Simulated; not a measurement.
# Zr8Au4, PBE: a self-consistent calculation at fixed positions

Program: an electronic-structure code (development build), plane waves with its own PAW datasets. The cell is strained, with displaced atoms. It was generated, and needn't be a real material.

## Input

Lengths are in Å, energies in eV and positions fractional. Keys for the starting density, mixing and convergence are left out.

```yaml
crystal:
  lattice:
    - [-1.520229, 1.589093, 5.78283]
    - [6.537935, 0.013336, 0.126238]
    - [0.013336, 6.539439, -0.048292]
  atoms:
    - { symbol: Zr, position: [0.677746, 0.158941, 0.328034] }
    - { symbol: Zr, position: [0.677945, 0.651843, 0.321489] }
    - { symbol: Zr, position: [0.679873, 0.172334, 0.864344] }
    - { symbol: Zr, position: [0.684165, 0.667268, 0.833527] }
    - { symbol: Zr, position: [0.33213, 0.335259, 0.171798] }
    - { symbol: Zr, position: [0.317342, 0.838647, 0.17518] }
    - { symbol: Zr, position: [0.322693, 0.341661, 0.673052] }
    - { symbol: Zr, position: [0.321107, 0.814592, 0.659589] }
    - { symbol: Au, position: [0.997216, 0.979155, 0.9894] }
    - { symbol: Au, position: [0.013025, 0.497233, 0.01203] }
    - { symbol: Au, position: [0.984487, 0.961054, 0.497359] }
    - { symbol: Au, position: [0.012048, 0.510604, 0.490763] }
kpoints:
  mp_grid: { grid: [3, 3, 3], shift: [0.0, 0.5, 0.0] }
magnetization:
  spin_polarized: false
scf:
  occupations: { method: fermi_dirac }
  lower_state_search: "off"
hamiltonian:
  pseudopotentials: { kind: paw }
  xc: pbe
basis:
  ecutwfc: 420
```

## Result

- Free energy: -86072.4979 eV per cell, -7172.7082 eV per atom (its zero depends on the PAW datasets)
- Energy extrapolated to zero smearing: -86072.3724 eV per cell
- Valence electrons: 172
- k-points at the start of the run: 14
- Spin: not polarised

Electrons near each atom are the smooth valence density's integral over a sphere (radii in Å: Zr 1.40, Au 1.40). The spheres may overlap, only waves up to 11 Å⁻¹ are summed, and the values aren't ionic charges.

| Atom | Electrons |
|---|---|
| Zr 1 | 10.04 |
| Zr 2 | 10.09 |
| Zr 3 | 10.03 |
| Zr 4 | 10.05 |
| Zr 5 | 10.09 |
| Zr 6 | 10.08 |
| Zr 7 | 10.00 |
| Zr 8 | 10.04 |
| Au 9 | 17.98 |
| Au 10 | 18.00 |
| Au 11 | 17.96 |
| Au 12 | 17.99 |

Long-wave Fourier components of the smooth valence density, as its integral over the cell times exp(-iG·r), in electrons:

| h k l | d, Å | Re | Im |
|---|---|---|---|
| 0 1 0 | 6.355 | -2.58 | 7.43 |
| 0 0 1 | 6.320 | 1.71 | -3.53 |
| 1 0 0 | 5.823 | 32.0 | -0.34 |
| 1 0 1 | 4.965 | 0.16 | 1.66 |
| 1 -1 0 | 4.907 | -0.24 | -2.91 |
| 0 1 1 | 4.633 | -0.03 | -3.98 |
| 0 1 -1 | 4.344 | 2.18 | -5.88 |
| 1 -1 1 | 4.234 | -1.74 | 4.51 |
| 1 1 0 | 3.864 | 1.12 | 10.6 |
| 1 0 -1 | 3.821 | -1.17 | 1.12 |
| 1 1 1 | 3.655 | 0.06 | -0.39 |
| 1 -1 -1 | 3.596 | 1.42 | -2.74 |
| 0 2 0 | 3.178 | 23.2 | 6.97 |
| 0 0 2 | 3.160 | 24.1 | 2.25 |

This state isn't known to be the ground state.
